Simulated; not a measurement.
# O3PbTi, a composed functional: a self-consistent calculation at fixed positions

Program: an electronic-structure code (development build), plane waves with its own PAW datasets. The cell is strained, with displaced atoms. It was generated, and needn't be a real material.

## Input

Lengths are in Å, energies in eV and positions fractional. Keys for the starting density, mixing and convergence are left out.

```yaml
crystal:
  lattice:
    - [3.97917702, -0.02216817, 0.00327896]
    - [-0.02216817, 4.0585441, -0.07423939]
    - [0.0034729, -0.07863035, 4.21060572]
  atoms:
    - { symbol: O, position: [0.49268373, 0.99129803, 0.61604676] }
    - { symbol: O, position: [0.9914024, 0.54696579, 0.60369549] }
    - { symbol: O, position: [0.51033806, 0.47739664, 0.13572385] }
    - { symbol: Pb, position: [0.00513929, 0.00828624, 0.9760195] }
    - { symbol: Ti, position: [0.47389852, 0.48275749, 0.54576427] }
kpoints:
  mp_grid: { grid: [3, 3, 3], shift: [0, 0, 0] }
magnetization:
  spin_polarized: false
scf:
  occupations: { method: cold, width: 0.0307 }
hamiltonian:
  pseudopotentials: { kind: paw }
  xc:
    exchange: pbe
    correlation: pbe
    exx: { coeff: 0.302, omega: 0.221 }
basis:
  ecutwfc: 420
```

## Result

The hybrid ran on the mesh above. Its free energy and density were then corrected to a 5×5×4 mesh, by adding the change that a PBE run showed between the two meshes.

- Free energy: -16115.0344 eV per cell, -3223.0069 eV per atom (its zero depends on the PAW datasets)
- Valence electrons: 44
- k-points at the start of the run: 14
- Spin: not polarised

Electrons near each atom are the smooth valence density's integral over a sphere (radii in Å: O 0.95, Pb 1.40, Ti 1.40). The spheres may overlap, only waves up to 11 Å⁻¹ are summed, and the values aren't ionic charges.

| Atom | Electrons |
|---|---|
| O 1 | 5.71 |
| O 2 | 5.73 |
| O 3 | 5.74 |
| Pb 4 | 11.80 |
| Ti 5 | 11.77 |

Long-wave Fourier components of the smooth valence density, as the integral over the cell of the density times exp(-iG·r), in electrons:

| h k l | d, Å | Re | Im |
|---|---|---|---|
| 0 0 1 | 4.208 | -3.48 | 6.59 |
| 0 1 0 | 4.056 | -3.98 | -0.37 |
| 1 0 0 | 3.979 | -4.17 | -1.32 |
| 0 1 -1 | 2.976 | 12.4 | -4.20 |
| 1 0 1 | 2.893 | 11.1 | 3.22 |
| 1 0 -1 | 2.889 | 9.93 | -1.20 |
| 0 1 1 | 2.868 | 9.64 | 1.50 |
| 1 -1 0 | 2.856 | 9.61 | -1.83 |
| 1 1 0 | 2.825 | 9.22 | 2.18 |
| 1 -1 1 | 2.393 | 8.25 | -4.72 |
| 1 1 -1 | 2.373 | 8.83 | 2.94 |
| 1 -1 -1 | 2.334 | 7.83 | 5.21 |
| 1 1 1 | 2.319 | 7.66 | -7.21 |
| 0 0 2 | 2.104 | 9.44 | -11.0 |

This state isn't known to be the ground state.
